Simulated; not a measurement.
# Mg2MoCl6, r2SCAN: a self-consistent calculation at fixed positions

Program: an electronic-structure code (development build), plane waves with its own PAW datasets. The cell is a known structure type with other elements put in, then strained and with its atoms displaced. It was generated, and needn't be a real material.

## Input

Lengths are in Å, energies in eV and positions fractional. Keys for the starting density, mixing and convergence are left out.

```yaml
crystal:
  lattice:
    - [-0.058176, 4.736721, 4.729682]
    - [4.59807, -0.024979, 4.696485]
    - [4.584882, 4.690335, -0.011791]
  atoms:
    - { symbol: Mg, position: [0.219329, 0.253634, 0.252843] }
    - { symbol: Mg, position: [0.755216, 0.782798, 0.732445] }
    - { symbol: Mo, position: [0.032384, 0.000391, 0.9962] }
    - { symbol: Cl, position: [0.240699, 0.790718, 0.224663] }
    - { symbol: Cl, position: [0.237772, 0.766265, 0.767916] }
    - { symbol: Cl, position: [0.751285, 0.26589, 0.772791] }
    - { symbol: Cl, position: [0.78321, 0.253354, 0.190988] }
    - { symbol: Cl, position: [0.241389, 0.241591, 0.753657] }
    - { symbol: Cl, position: [0.764289, 0.7757, 0.214857] }
kpoints:
  mp_grid: { grid: [4, 4, 4], shift: [0.0, 0.5, 0.0] }
magnetization:
  spin_polarized: false
scf:
  occupations: { method: fermi_dirac }
  lower_state_search: "off"
hamiltonian:
  pseudopotentials: { kind: paw }
  xc: r2scan
basis:
  ecutwfc: 500
```

## Result

- Free energy: -15327.0201 eV per cell, -1703.0022 eV per atom (its zero depends on the PAW datasets)
- Energy extrapolated to zero smearing: -15326.9172 eV per cell
- Valence electrons: 76
- k-points at the start of the run: 32
- Spin: not polarised

Electrons near each atom are the smooth valence density's integral over a sphere (radii in Å: Mg 1.40, Mo 1.40, Cl 1.28). The spheres may overlap, only waves up to 11 Å⁻¹ are summed, and the values aren't ionic charges.

| Atom | Electrons |
|---|---|
| Mg 1 | 8.46 |
| Mg 2 | 8.45 |
| Mo 3 | 13.86 |
| Cl 4 | 6.50 |
| Cl 5 | 6.42 |
| Cl 6 | 6.29 |
| Cl 7 | 6.49 |
| Cl 8 | 6.43 |
| Cl 9 | 6.30 |

Long-wave Fourier components of the smooth valence density, as its integral over the cell times exp(-iG·r), in electrons:

| h k l | d, Å | Re | Im |
|---|---|---|---|
| 1 0 0 | 5.466 | 15.8 | -2.14 |
| 0 1 0 | 5.415 | 15.4 | -0.50 |
| 0 0 1 | 5.394 | 16.0 | 0.76 |
| 1 1 1 | 5.376 | 12.1 | -2.10 |
| 1 0 1 | 4.726 | 5.12 | -2.78 |
| 1 1 0 | 4.719 | 5.08 | -3.86 |
| 0 1 1 | 4.620 | 5.24 | -0.66 |
| 2 1 1 | 3.346 | 14.0 | -1.65 |
| 0 1 -1 | 3.332 | 15.0 | -1.30 |
| 1 -1 0 | 3.329 | 14.8 | -0.27 |
| 1 0 -1 | 3.317 | 15.4 | 1.02 |
| 1 2 1 | 3.285 | 14.1 | -4.80 |
| 1 1 2 | 3.279 | 15.6 | 0.53 |
| 2 0 1 | 2.861 | 3.69 | -3.35 |

This state isn't known to be the ground state.
